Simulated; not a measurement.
# Au2La2Mg4, r2SCAN: a self-consistent calculation at fixed positions

Program: an electronic-structure code (development build), plane waves with its own PAW datasets. The cell is strained, with displaced atoms. It was generated, and needn't be a real material.

## Input

Lengths are in Å, energies in eV and positions fractional. Keys for the starting density, mixing and convergence are left out.

```yaml
crystal:
  lattice:
    - [4.516344, -0.027318, -0.019579]
    - [2.290254, -5.30228, -0.110225]
    - [0.035073, -0.153201, -8.640227]
  atoms:
    - { symbol: Au, position: [0.777164, 0.446302, 0.747727] }
    - { symbol: Au, position: [0.234642, 0.540713, 0.249998] }
    - { symbol: La, position: [0.059279, 0.883945, 0.750296] }
    - { symbol: La, position: [0.928652, 0.122034, 0.249037] }
    - { symbol: Mg, position: [0.353415, 0.292288, 0.942419] }
    - { symbol: Mg, position: [0.646565, 0.695764, 0.442776] }
    - { symbol: Mg, position: [0.640424, 0.71441, 0.053495] }
    - { symbol: Mg, position: [0.357215, 0.290216, 0.552943] }
kpoints:
  mp_grid: { grid: [4, 4, 2], shift: [0.0, 0.5, 0.0] }
magnetization:
  spin_polarized: false
scf:
  occupations: { method: fermi_dirac }
  lower_state_search: "off"
hamiltonian:
  pseudopotentials: { kind: paw }
  xc: r2scan
basis:
  ecutwfc: 500
```

## Result

- Free energy: -46566.2631 eV per cell, -5820.7829 eV per atom (its zero depends on the PAW datasets)
- Energy extrapolated to zero smearing: -46566.1816 eV per cell
- Valence electrons: 100
- k-points at the start of the run: 16
- Spin: not polarised

Electrons near each atom are the smooth valence density's integral over a sphere (radii in Å: Au 1.40, La 1.40, Mg 1.40). The spheres may overlap, only waves up to 11 Å⁻¹ are summed, and the values aren't ionic charges.

| Atom | Electrons |
|---|---|
| Au 1 | 17.91 |
| Au 2 | 17.91 |
| La 3 | 8.15 |
| La 4 | 8.15 |
| Mg 5 | 8.88 |
| Mg 6 | 8.88 |
| Mg 7 | 8.87 |
| Mg 8 | 8.88 |

Long-wave Fourier components of the smooth valence density, as its integral over the cell times exp(-iG·r), in electrons:

| h k l | d, Å | Re | Im |
|---|---|---|---|
| 0 0 1 | 8.636 | -0.20 | -0.01 |
| 0 1 0 | 5.286 | -29.1 | -1.62 |
| 0 1 1 | 4.584 | 11.8 | 1.17 |
| 0 1 -1 | 4.436 | -9.76 | -0.20 |
| 0 0 2 | 4.318 | -17.5 | 0.18 |
| 1 1 0 | 4.171 | -2.86 | -0.04 |
| 1 0 0 | 4.135 | -4.92 | 0.21 |
| 1 1 1 | 3.788 | 14.8 | 0.26 |
| 1 0 -1 | 3.740 | 14.7 | -1.58 |
| 1 1 -1 | 3.724 | -15.7 | 0.47 |
| 1 0 1 | 3.720 | -14.8 | 0.86 |
| 0 1 2 | 3.406 | 11.8 | 0.62 |
| 0 1 -2 | 3.285 | 11.5 | 1.47 |
| 1 1 2 | 3.033 | -24.5 | -0.51 |

This state isn't known to be the ground state.
